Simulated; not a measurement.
# I2Tm2O2, a composed functional: a self-consistent calculation at fixed positions

Program: an electronic-structure code (development build), plane waves with its own PAW datasets. The cell matches entry 2310429 of the Crystallography Open Database, at 1.045 times its volume per atom.

## Input

Lengths are in Å, energies in eV and positions fractional. Keys for the starting density, mixing and convergence are left out.

```yaml
crystal:
  lattice:
    - [3.944293, 0.0, 0.0]
    - [0.0, 3.944293, 0.0]
    - [0.0, 0.0, 9.301104]
  atoms:
    - { symbol: I, position: [0.0, 0.5, 0.68] }
    - { symbol: I, position: [0.5, 0.0, 0.32] }
    - { symbol: Tm, position: [0.0, 0.5, 0.125] }
    - { symbol: Tm, position: [0.5, 0.0, 0.875] }
    - { symbol: O, position: [0.0, 0.0, 0.0] }
    - { symbol: O, position: [0.5, 0.5, 0.0] }
kpoints:
  mp_grid: { grid: [5, 5, 2], shift: [0.5, 0.5, 0.5] }
magnetization:
  spin_polarized: false
scf:
  occupations: { method: fermi_dirac, width: 0.0215 }
  lower_state_search: "off"
hamiltonian:
  pseudopotentials: { kind: paw }
  xc: { exchange: b88, correlation: vwn5 }
basis:
  ecutwfc: 420
```

## Result

- Free energy: -42405.3862 eV per cell, -7067.5644 eV per atom (its zero depends on the PAW datasets)
- Energy extrapolated to zero smearing: -42405.3529 eV per cell
- Valence electrons: 92
- k-points at the start of the run: 6
- Spin: not polarised

Electrons near each atom are the smooth valence density's integral over a sphere (radii in Å: I 1.40, Tm 1.40, O 0.95). The spheres may overlap, only waves up to 11 Å⁻¹ are summed, and the values aren't ionic charges.

| Atom | Electrons |
|---|---|
| I 1 | 15.15 |
| I 2 | 15.15 |
| Tm 3 | 20.88 |
| Tm 4 | 20.88 |
| O 5 | 5.70 |
| O 6 | 5.70 |

Long-wave Fourier components of the smooth valence density, as its integral over the cell times exp(-iG·r), in electrons:

| h k l | d, Å | Re | Im |
|---|---|---|---|
| 0 0 1 | 9.301 | 28.9 | 0.00 |
| 0 0 2 | 4.651 | -6.14 | 0.00 |
| 0 1 1 | 3.631 | 0.00 | 3.12 |
| 0 1 -1 | 3.631 | 0.00 | -3.12 |
| 1 0 1 | 3.631 | 0.00 | -3.12 |
| 1 0 -1 | 3.631 | 0.00 | 3.12 |
| 0 0 3 | 3.100 | 6.77 | 0.00 |
| 0 1 2 | 3.008 | 0.00 | 47.2 |
| 0 1 -2 | 3.008 | 0.00 | -47.2 |
| 1 0 2 | 3.008 | 0.00 | -47.2 |
| 1 0 -2 | 3.008 | 0.00 | 47.2 |
| 1 1 0 | 2.789 | -40.4 | 0.00 |
| 1 -1 0 | 2.789 | -40.4 | 0.00 |
| 1 1 1 | 2.671 | -4.58 | 0.00 |

This state isn't known to be the ground state.
